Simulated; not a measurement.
# Pt2As4, PBE: a self-consistent calculation at fixed positions

Program: an electronic-structure code (development build), plane waves with its own PAW datasets. The cell is a known structure type with other elements put in, at an estimated volume. It was generated, and needn't be a real material.

## Input

Lengths are in Å, energies in eV and positions fractional. Keys for the starting density, mixing and convergence are left out.

```yaml
crystal:
  lattice:
    - [5.464165, 0.0, 0.0]
    - [0.0, 6.224712, 0.0]
    - [0.0, 0.0, 2.988333]
  atoms:
    - { symbol: Pt, position: [0.0, 0.0, 0.0] }
    - { symbol: Pt, position: [0.5, 0.5, 0.5] }
    - { symbol: As, position: [0.17, 0.3666, 0.0] }
    - { symbol: As, position: [0.83, 0.6334, 0.0] }
    - { symbol: As, position: [0.67, 0.1334, 0.5] }
    - { symbol: As, position: [0.33, 0.8666, 0.5] }
kpoints:
  mp_grid: { grid: [4, 3, 6], shift: [0.5, 0.0, 0.5] }
magnetization:
  spin_polarized: false
scf:
  occupations: { method: cold, width: 0.1091 }
  lower_state_search: "off"
hamiltonian:
  pseudopotentials: { kind: paw }
  xc: pbe
basis:
  ecutwfc: 420
```

## Result

- Free energy: -44471.1609 eV per cell, -7411.8602 eV per atom (its zero depends on the PAW datasets)
- Energy extrapolated to zero smearing: -44471.1611 eV per cell
- Valence electrons: 96
- k-points at the start of the run: 12
- Spin: not polarised

Electrons near each atom are the smooth valence density's integral over a sphere (radii in Å: Pt 1.40, As 1.40). The spheres may overlap, only waves up to 11 Å⁻¹ are summed, and the values aren't ionic charges.

| Atom | Electrons |
|---|---|
| Pt 1 | 17.36 |
| Pt 2 | 17.36 |
| As 3 | 14.31 |
| As 4 | 14.31 |
| As 5 | 14.31 |
| As 6 | 14.31 |

Long-wave Fourier components of the smooth valence density, as its integral over the cell times exp(-iG·r), in electrons:

| h k l | d, Å | Re | Im |
|---|---|---|---|
| 1 1 0 | 4.106 | 11.9 | 0.00 |
| 1 -1 0 | 4.106 | 11.9 | 0.00 |
| 0 2 0 | 3.112 | 18.2 | 0.00 |
| 2 0 0 | 2.732 | -0.36 | 0.00 |
| 1 2 0 | 2.704 | 32.4 | 0.00 |
| 1 -2 0 | 2.704 | -32.4 | 0.00 |
| 0 1 1 | 2.694 | -5.44 | 0.00 |
| 0 1 -1 | 2.694 | -5.44 | 0.00 |
| 1 0 1 | 2.622 | 36.4 | 0.00 |
| 1 0 -1 | 2.622 | 36.4 | 0.00 |
| 2 1 0 | 2.502 | -22.1 | 0.00 |
| 2 -1 0 | 2.502 | 22.1 | 0.00 |
| 1 1 1 | 2.416 | -22.2 | 0.00 |
| 1 1 -1 | 2.416 | -22.2 | 0.00 |

This state isn't known to be the ground state.
